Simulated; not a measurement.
# RbBH4, revPBE0: a self-consistent calculation at fixed positions

Program: an electronic-structure code (development build), plane waves with its own PAW datasets. The cell matches entry 4315654 of the Crystallography Open Database, at 1.007 times its volume per atom.

## Input

Lengths are in Å, energies in eV and positions fractional. Keys for the starting density, mixing and convergence are left out.

```yaml
crystal:
  lattice:
    - [2.690044, 2.572979, 0.0]
    - [2.690044, -2.572979, 0.0]
    - [0.0, 0.0, -3.918677]
  atoms:
    - { symbol: Rb, position: [0.0, 0.0, 0.0] }
    - { symbol: B, position: [0.5, 0.5, 0.5] }
    - { symbol: H, position: [0.501, 0.259, 0.673] }
    - { symbol: H, position: [0.499, 0.741, 0.673] }
    - { symbol: H, position: [0.259, 0.501, 0.327] }
    - { symbol: H, position: [0.741, 0.499, 0.327] }
kpoints:
  mp_grid: { grid: [3, 3, 3], shift: [0, 0, 0] }
magnetization:
  spin_polarized: false
scf:
  occupations: { method: fermi_dirac }
hamiltonian:
  pseudopotentials: { kind: paw }
  xc: revpbe0
basis:
  ecutwfc: 420
```

## Result

The hybrid ran on the mesh above. Its free energy and density were then corrected to a 5×5×5 mesh, by adding the change that a revPBE run showed between the two meshes.

- Free energy: -3494.6555 eV per cell, -582.4426 eV per atom (its zero depends on the PAW datasets)
- Valence electrons: 16
- k-points at the start of the run: 8
- Spin: not polarised

Electrons near each atom are the smooth valence density's integral over a sphere (radii in Å: Rb 1.40, B 1.15, H 0.66). The spheres may overlap, only waves up to 11 Å⁻¹ are summed, and the values aren't ionic charges.

| Atom | Electrons |
|---|---|
| Rb 1 | 7.54 |
| B 2 | 4.10 |
| H 3 | 0.88 |
| H 4 | 0.88 |
| H 5 | 0.88 |
| H 6 | 0.88 |

Long-wave Fourier components of the smooth valence density, as its integral over the cell times exp(-iG·r), in electrons:

| h k l | d, Å | Re | Im |
|---|---|---|---|
| 0 0 1 | 3.919 | 1.86 | 0.00 |
| 0 1 0 | 3.719 | 1.55 | 0.00 |
| 1 0 0 | 3.719 | 1.55 | 0.00 |
| 0 1 1 | 2.697 | 5.52 | 1.15 |
| 0 1 -1 | 2.697 | 5.52 | -1.15 |
| 1 0 1 | 2.697 | 5.52 | -1.15 |
| 1 0 -1 | 2.697 | 5.52 | 1.15 |
| 1 1 0 | 2.690 | 5.07 | 0.00 |
| 1 -1 0 | 2.573 | 4.65 | 0.00 |
| 1 1 1 | 2.218 | 1.64 | 0.00 |
| 1 1 -1 | 2.218 | 1.64 | 0.00 |
| 1 -1 1 | 2.151 | 1.55 | 0.00 |
| 1 -1 -1 | 2.151 | 1.55 | 0.00 |
| 0 0 2 | 1.959 | 1.20 | 0.00 |

This state isn't known to be the ground state.
